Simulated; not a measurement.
# AuLu, r2SCAN0: a self-consistent calculation at fixed positions

Program: an electronic-structure code (development build), plane waves with its own PAW datasets. The cell is a known structure type with other elements put in, then strained and with its atoms displaced. It was generated, and needn't be a real material.

## Input

Lengths are in Å, energies in eV and positions fractional. Keys for the starting density, mixing and convergence are left out.

```yaml
crystal:
  lattice:
    - [3.535351, 0.022689, -0.020405]
    - [0.022689, 3.542464, 0.001669]
    - [-0.020405, 0.001669, 3.488121]
  atoms:
    - { symbol: Au, position: [0.01066, 0.007535, 0.987241] }
    - { symbol: Lu, position: [0.51115, 0.533018, 0.500502] }
kpoints:
  mp_grid: { grid: [3, 3, 3], shift: [0, 0, 0] }
magnetization:
  spin_polarized: false
scf:
  occupations: { method: fermi_dirac }
hamiltonian:
  pseudopotentials: { kind: paw }
  xc: r2scan0
basis:
  ecutwfc: 500
```

## Result

The hybrid ran on the mesh above. Its free energy and density were then corrected to a 5×5×5 mesh, by adding the change that an r2SCAN run showed between the two meshes.

- Free energy: -27901.2347 eV per cell, -13950.6174 eV per atom (its zero depends on the PAW datasets)
- Valence electrons: 44
- k-points at the start of the run: 14
- Spin: not polarised

Electrons near each atom are the smooth valence density's integral over a sphere (radii in Å: Au 1.40, Lu 1.40). The spheres may overlap, only waves up to 11 Å⁻¹ are summed, and the values aren't ionic charges.

| Atom | Electrons |
|---|---|
| Au 1 | 17.99 |
| Lu 2 | 22.78 |

Long-wave Fourier components of the smooth valence density, as its integral over the cell times exp(-iG·r), in electrons:

| h k l | d, Å | Re | Im |
|---|---|---|---|
| 0 1 0 | 3.542 | -4.91 | 3.24 |
| 1 0 0 | 3.535 | -5.26 | 0.41 |
| 0 0 1 | 3.488 | -5.31 | 1.13 |
| 1 1 0 | 2.518 | 24.4 | -5.29 |
| 1 0 -1 | 2.497 | 24.7 | -2.43 |
| 0 1 1 | 2.487 | 24.4 | -2.85 |
| 1 -1 0 | 2.486 | 24.6 | 1.88 |
| 0 1 -1 | 2.484 | 24.4 | -4.31 |
| 1 0 1 | 2.469 | 24.6 | -0.98 |
| 1 1 -1 | 2.049 | -5.38 | 2.11 |
| 1 1 1 | 2.034 | -5.22 | 3.32 |
| 1 -1 -1 | 2.033 | -5.65 | -2.51 |
| 1 -1 1 | 2.016 | -5.57 | -1.28 |
| 0 2 0 | 1.771 | 15.6 | -4.92 |

This state isn't known to be the ground state.
